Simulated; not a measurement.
# Sn4Cr2, r2SCAN: a self-consistent calculation at fixed positions

Program: an electronic-structure code (development build), plane waves with its own PAW datasets. The cell is a known structure type with other elements put in, then strained and with its atoms displaced. It was generated, and needn't be a real material.

## Input

Lengths are in Å, energies in eV and positions fractional. Keys for the starting density, mixing and convergence are left out.

```yaml
crystal:
  lattice:
    - [-3.152919, 3.182048, 2.776037]
    - [3.177291, -3.191368, 2.814221]
    - [3.131983, 3.170432, -2.786599]
  atoms:
    - { symbol: Sn, position: [0.754541, 0.232107, 0.829112] }
    - { symbol: Sn, position: [0.173173, 0.411672, 0.517944] }
    - { symbol: Sn, position: [0.356087, 0.848354, 0.162787] }
    - { symbol: Sn, position: [0.877865, 0.749442, 0.528739] }
    - { symbol: Cr, position: [0.169927, 0.223453, 0.956144] }
    - { symbol: Cr, position: [0.75222, 0.816464, 0.029754] }
kpoints:
  mp_grid: { grid: [4, 4, 4], shift: [0.0, 0.0, 0.5] }
magnetization:
  spin_polarized: false
scf:
  occupations: { method: gaussian, width: 0.0151 }
  lower_state_search: "off"
hamiltonian:
  pseudopotentials: { kind: paw }
  xc: r2scan
basis:
  ecutwfc: 500
```

## Result

- Free energy: -30914.1959 eV per cell, -5152.3660 eV per atom (its zero depends on the PAW datasets)
- Energy extrapolated to zero smearing: -30914.1953 eV per cell
- Valence electrons: 84
- k-points at the start of the run: 32
- Spin: not polarised

Electrons near each atom are the smooth valence density's integral over a sphere (radii in Å: Sn 1.40, Cr 1.40). The spheres may overlap, only waves up to 11 Å⁻¹ are summed, and the values aren't ionic charges.

| Atom | Electrons |
|---|---|
| Sn 1 | 12.69 |
| Sn 2 | 12.41 |
| Sn 3 | 12.47 |
| Sn 4 | 12.57 |
| Cr 5 | 14.08 |
| Cr 6 | 13.60 |

Long-wave Fourier components of the smooth valence density, as its integral over the cell times exp(-iG·r), in electrons:

| h k l | d, Å | Re | Im |
|---|---|---|---|
| 1 -1 0 | 4.491 | 8.49 | 13.3 |
| 0 0 1 | 4.462 | 12.0 | 4.40 |
| 0 1 -1 | 4.203 | -1.18 | -0.45 |
| 0 1 0 | 4.202 | 4.85 | 2.19 |
| 1 0 0 | 4.190 | 11.8 | 1.64 |
| 1 0 -1 | 4.166 | 1.60 | -4.72 |
| 1 -1 1 | 3.176 | 2.07 | 7.27 |
| 1 -1 -1 | 3.155 | 3.56 | 3.50 |
| 1 1 -1 | 2.795 | 7.89 | -17.4 |
| 1 -2 1 | 2.542 | 19.9 | 11.3 |
| 1 -2 0 | 2.536 | -9.88 | -8.69 |
| 2 -1 0 | 2.528 | 19.7 | 3.10 |
| 1 0 1 | 2.526 | -13.5 | 9.20 |
| 0 1 -2 | 2.523 | -23.2 | 6.22 |

This state isn't known to be the ground state.
